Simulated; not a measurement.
# LuB2Co3, PBE: a self-consistent calculation at fixed positions

Program: an electronic-structure code (development build), plane waves with its own PAW datasets. The cell is strained, with displaced atoms. It was generated, and needn't be a real material.

## Input

Lengths are in Å, energies in eV and positions fractional. Keys for the starting density, mixing and convergence are left out.

```yaml
crystal:
  lattice:
    - [5.027674, 0.014491, -0.009789]
    - [-2.501287, 4.333017, 0.022402]
    - [-0.005991, 0.012372, 3.092508]
  atoms:
    - { symbol: Lu, position: [0.996973, 0.00261, 0.004957] }
    - { symbol: B, position: [0.341997, 0.6706, 0.999456] }
    - { symbol: B, position: [0.670363, 0.341764, 0.998119] }
    - { symbol: Co, position: [0.497934, 0.99488, 0.503121], spin: 3, spin_axis: [-0.36681, -0.79779, 0.47851] }
    - { symbol: Co, position: [0.486254, 0.49065, 0.502765], spin: 3, spin_axis: [0.16118, 0.90859, 0.38535] }
    - { symbol: Co, position: [0.99611, 0.490365, 0.490331], spin: 3, spin_axis: [-0.99335, 0.11142, -0.02912] }
kpoints:
  mp_grid: { grid: [4, 4, 6], shift: [0.5, 0.0, 0.5] }
magnetization:
  noncollinear: true
  spin_orbit: false
scf:
  occupations: { method: fermi_dirac }
hamiltonian:
  pseudopotentials: { kind: paw }
  xc: pbe
basis:
  ecutwfc: 420
```

## Result

- Free energy: -30425.7162 eV per cell, -5070.9527 eV per atom (its zero depends on the PAW datasets)
- Energy extrapolated to zero smearing: -30425.6455 eV per cell
- Valence electrons: 82
- k-points at the start of the run: 96
- Spin: spinor wavefunctions, with every site's spin moment under 0.01 μB

Electrons near each atom are the smooth valence density's integral over a sphere (radii in Å: Lu 1.40, B 1.15, Co 1.39). The spheres may overlap, only waves up to 11 Å⁻¹ are summed, and the values aren't ionic charges.

| Atom | Electrons |
|---|---|
| Lu 1 | 22.92 |
| B 2 | 2.92 |
| B 3 | 2.90 |
| Co 4 | 17.23 |
| Co 5 | 17.28 |
| Co 6 | 17.22 |

Long-wave Fourier components of the smooth valence density, as its integral over the cell times exp(-iG·r), in electrons:

| h k l | d, Å | Re | Im |
|---|---|---|---|
| 1 0 0 | 4.362 | 3.78 | -0.62 |
| 0 1 0 | 4.340 | 3.77 | -1.52 |
| 1 -1 0 | 4.340 | 3.88 | 1.94 |
| 0 0 1 | 3.092 | -18.1 | -0.83 |
| 0 1 1 | 2.528 | 25.7 | 1.03 |
| 1 -1 -1 | 2.527 | 25.7 | -0.59 |
| 1 0 1 | 2.523 | 25.7 | -0.43 |
| 1 0 -1 | 2.522 | 25.6 | 2.80 |
| 1 1 0 | 2.514 | 5.69 | 0.01 |
| 2 -1 0 | 2.514 | 5.81 | -0.50 |
| 1 -1 1 | 2.510 | 25.7 | -0.22 |
| 0 1 -1 | 2.509 | 25.6 | 0.55 |
| 1 -2 0 | 2.502 | 5.66 | 0.72 |
| 2 0 0 | 2.181 | 43.5 | 3.11 |

This state isn't known to be the ground state.
